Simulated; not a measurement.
# Na2In2Al2, r2SCAN: a self-consistent calculation at fixed positions

Program: an electronic-structure code (development build), plane waves with its own PAW datasets. The cell is a known structure type with other elements put in, then strained and with its atoms displaced. It was generated, and needn't be a real material.

## Input

Lengths are in Å, energies in eV and positions fractional. Keys for the starting density, mixing and convergence are left out.

```yaml
crystal:
  lattice:
    - [4.336582, 0.03059, 0.03044]
    - [0.03059, 4.370042, -0.014514]
    - [0.054293, -0.025887, 7.820056]
  atoms:
    - { symbol: Na, position: [0.240651, 0.228324, 0.641972] }
    - { symbol: Na, position: [0.685272, 0.772343, 0.47527] }
    - { symbol: In, position: [0.268507, 0.30972, 0.205202] }
    - { symbol: In, position: [0.727262, 0.787057, 0.777152] }
    - { symbol: Al, position: [0.757771, 0.258023, 0.010716] }
    - { symbol: Al, position: [0.122159, 0.741282, 0.96894] }
kpoints:
  mp_grid: { grid: [4, 4, 3], shift: [0.5, 0.5, 0.0] }
magnetization:
  spin_polarized: false
scf:
  occupations: { method: fermi_dirac }
  lower_state_search: "off"
hamiltonian:
  pseudopotentials: { kind: paw }
  xc: r2scan
basis:
  ecutwfc: 500
```

## Result

- Free energy: -15279.7269 eV per cell, -2546.6211 eV per atom (its zero depends on the PAW datasets)
- Energy extrapolated to zero smearing: -15279.6897 eV per cell
- Valence electrons: 50
- k-points at the start of the run: 24
- Spin: not polarised

Electrons near each atom are the smooth valence density's integral over a sphere (radii in Å: Na 1.40, In 1.40, Al 1.40). The spheres may overlap, only waves up to 11 Å⁻¹ are summed, and the values aren't ionic charges.

| Atom | Electrons |
|---|---|
| Na 1 | 8.28 |
| Na 2 | 8.44 |
| In 3 | 11.56 |
| In 4 | 11.81 |
| Al 5 | 2.08 |
| Al 6 | 2.20 |

Long-wave Fourier components of the smooth valence density, as its integral over the cell times exp(-iG·r), in electrons:

| h k l | d, Å | Re | Im |
|---|---|---|---|
| 0 0 1 | 7.819 | -3.61 | 5.85 |
| 0 1 0 | 4.370 | 0.59 | 0.40 |
| 1 0 0 | 4.336 | -3.99 | -0.20 |
| 0 0 2 | 3.910 | -9.07 | -6.48 |
| 0 1 -1 | 3.825 | 8.27 | -9.35 |
| 1 0 1 | 3.815 | -7.80 | -1.95 |
| 0 1 1 | 3.804 | -12.8 | 2.47 |
| 1 0 -1 | 3.770 | 13.5 | -3.27 |
| 1 1 0 | 3.100 | -26.9 | 1.72 |
| 1 -1 0 | 3.056 | 26.1 | 7.39 |
| 1 0 2 | 2.924 | -14.8 | 5.72 |
| 0 1 -2 | 2.924 | 15.8 | 5.13 |
| 0 1 2 | 2.904 | -13.2 | 7.91 |
| 1 1 1 | 2.887 | 11.2 | -1.18 |

This state isn't known to be the ground state.
